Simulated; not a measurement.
# F6CoSn, PBE: a self-consistent calculation at fixed positions

Program: an electronic-structure code (development build), plane waves with its own PAW datasets. The cell is disordered. It was generated, and needn't be a real material.

## Input

Lengths are in Å, energies in eV and positions fractional. Keys for the starting density, mixing and convergence are left out.

```yaml
crystal:
  lattice:
    - [4.492486, 0.175385, 0.32224]
    - [0.313763, 5.083541, 0.084163]
    - [0.194031, -0.321802, 5.270687]
  atoms:
    - { symbol: F, position: [0.004789, 0.188026, 0.293533] }
    - { symbol: F, position: [0.94789, 0.753737, 0.228689] }
    - { symbol: F, position: [0.351202, 0.686102, 0.99835] }
    - { symbol: F, position: [0.41995, 0.226901, 0.82545] }
    - { symbol: F, position: [0.646235, 0.969774, 0.036128] }
    - { symbol: F, position: [0.392001, 0.381868, 0.248924] }
    - { symbol: Co, position: [0.397151, 0.852438, 0.478808] }
    - { symbol: Sn, position: [0.900414, 0.501965, 0.757113] }
kpoints:
  mp_grid: { grid: [4, 4, 4], shift: [0.0, 0.5, 0.5] }
magnetization:
  spin_polarized: false
scf:
  occupations: { method: fermi_dirac }
  lower_state_search: "off"
hamiltonian:
  pseudopotentials: { kind: paw }
  xc: pbe
basis:
  ecutwfc: 420
```

## Result

- Free energy: -15985.3776 eV per cell, -1998.1722 eV per atom (its zero depends on the PAW datasets)
- Energy extrapolated to zero smearing: -15985.0380 eV per cell
- Valence electrons: 73
- k-points at the start of the run: 32
- Spin: not polarised

Electrons near each atom are the smooth valence density's integral over a sphere (radii in Å: F 0.96, Co 1.39, Sn 1.40). The spheres may overlap, only waves up to 11 Å⁻¹ are summed, and the values aren't ionic charges.

| Atom | Electrons |
|---|---|
| F 1 | 6.47 |
| F 2 | 6.50 |
| F 3 | 6.52 |
| F 4 | 6.53 |
| F 5 | 6.46 |
| F 6 | 6.45 |
| Co 7 | 15.49 |
| Sn 8 | 11.67 |

Long-wave Fourier components of the smooth valence density, as the integral over the cell of the density times exp(-iG·r), in electrons:

| h k l | d, Å | Re | Im |
|---|---|---|---|
| 0 0 1 | 5.247 | 0.60 | -5.80 |
| 0 1 0 | 5.060 | 0.54 | 8.81 |
| 1 0 0 | 4.457 | -8.81 | -7.85 |
| 0 1 -1 | 3.744 | -8.55 | 4.34 |
| 1 0 1 | 3.599 | -3.97 | 5.26 |
| 0 1 1 | 3.549 | -1.96 | -13.2 |
| 1 1 0 | 3.537 | -8.32 | -5.45 |
| 1 0 -1 | 3.226 | 5.07 | 8.49 |
| 1 -1 0 | 3.181 | -12.6 | 2.53 |
| 1 1 1 | 3.004 | 4.29 | 8.81 |
| 1 -1 1 | 2.866 | 16.8 | -10.2 |
| 1 1 -1 | 2.866 | -6.41 | 27.2 |
| 0 0 2 | 2.623 | -3.43 | 6.96 |
| 1 -1 -1 | 2.594 | -2.44 | 12.0 |

This state isn't known to be the ground state. Spin polarisation was switched off, and a magnetic state may lie much lower.
